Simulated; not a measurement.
# Na5O6, PBE: a self-consistent calculation at fixed positions

Program: an electronic-structure code (development build), plane waves with its own PAW datasets. The cell is a crystal's, with a point defect. It was generated, and needn't be a real material. It carries a charge of -1 e.

## Input

Lengths are in Å, energies in eV and positions fractional. Keys for the starting density, mixing and convergence are left out.

```yaml
crystal:
  lattice:
    - [2.979403, 5.196913, 0.042465]
    - [2.986921, -5.201297, -0.132585]
    - [2.169127, -0.095832, -5.585835]
  atoms:
    - { symbol: Na, position: [0.649563, 0.3097, 0.034831] }
    - { symbol: Na, position: [0.370651, 0.686482, 0.980631] }
    - { symbol: Na, position: [0.470287, 0.46358, 0.524389] }
    - { symbol: Na, position: [0.807953, 0.163619, 0.522798] }
    - { symbol: Na, position: [0.209736, 0.838288, 0.499658] }
    - { symbol: O, position: [0.598515, 0.930985, 0.196218] }
    - { symbol: O, position: [0.043198, 0.343021, 0.789133] }
    - { symbol: O, position: [0.375227, 0.08735, 0.774333] }
    - { symbol: O, position: [0.912625, 0.63947, 0.208901] }
    - { symbol: O, position: [0.759251, 0.764094, 0.807265] }
    - { symbol: O, position: [0.245619, 0.245644, 0.21929] }
kpoints:
  mp_grid: { grid: [4, 4, 3], shift: [0.5, 0.5, 0.5] }
magnetization:
  spin_polarized: false
scf:
  occupations: { method: fermi_dirac }
  lower_state_search: "off"
hamiltonian:
  pseudopotentials: { kind: paw }
  xc: pbe
total_charge: -1
basis:
  ecutwfc: 420
```

## Result

- Free energy: -10821.4905 eV per cell, -983.7719 eV per atom (its zero depends on the PAW datasets)
- Energy extrapolated to zero smearing: -10821.0717 eV per cell
- Valence electrons: 82
- k-points at the start of the run: 24
- Spin: not polarised

Electrons near each atom are the smooth valence density's integral over a sphere (radii in Å: Na 1.40, O 0.95). The spheres may overlap, only waves up to 11 Å⁻¹ are summed, and the values aren't ionic charges.

| Atom | Electrons |
|---|---|
| Na 1 | 8.56 |
| Na 2 | 8.52 |
| Na 3 | 8.41 |
| Na 4 | 8.31 |
| Na 5 | 8.30 |
| O 6 | 5.39 |
| O 7 | 5.34 |
| O 8 | 5.39 |
| O 9 | 5.30 |
| O 10 | 5.34 |
| O 11 | 5.35 |

Long-wave Fourier components of the smooth valence density, as the integral over the cell of the density times exp(-iG·r), in electrons:

| h k l | d, Å | Re | Im |
|---|---|---|---|
| 0 0 1 | 5.550 | 0.77 | 1.57 |
| 1 -1 0 | 5.197 | -5.15 | 0.10 |
| 1 0 0 | 4.904 | -10.7 | -0.41 |
| 0 1 0 | 4.859 | -1.44 | -2.88 |
| 0 1 1 | 4.511 | -3.47 | 3.22 |
| 1 0 1 | 4.441 | -4.50 | 4.61 |
| 1 -1 -1 | 3.859 | 0.22 | 0.08 |
| 1 -1 1 | 3.731 | -6.73 | 2.26 |
| 1 0 -1 | 3.204 | -7.23 | 2.84 |
| 0 1 -1 | 3.154 | -6.34 | 2.28 |
| 1 1 1 | 2.958 | -7.51 | -0.51 |
| 2 -1 0 | 2.951 | -6.74 | -1.72 |
| 1 -2 0 | 2.921 | -10.3 | 1.23 |
| 0 1 2 | 2.877 | -12.0 | 1.37 |

This state isn't known to be the ground state.
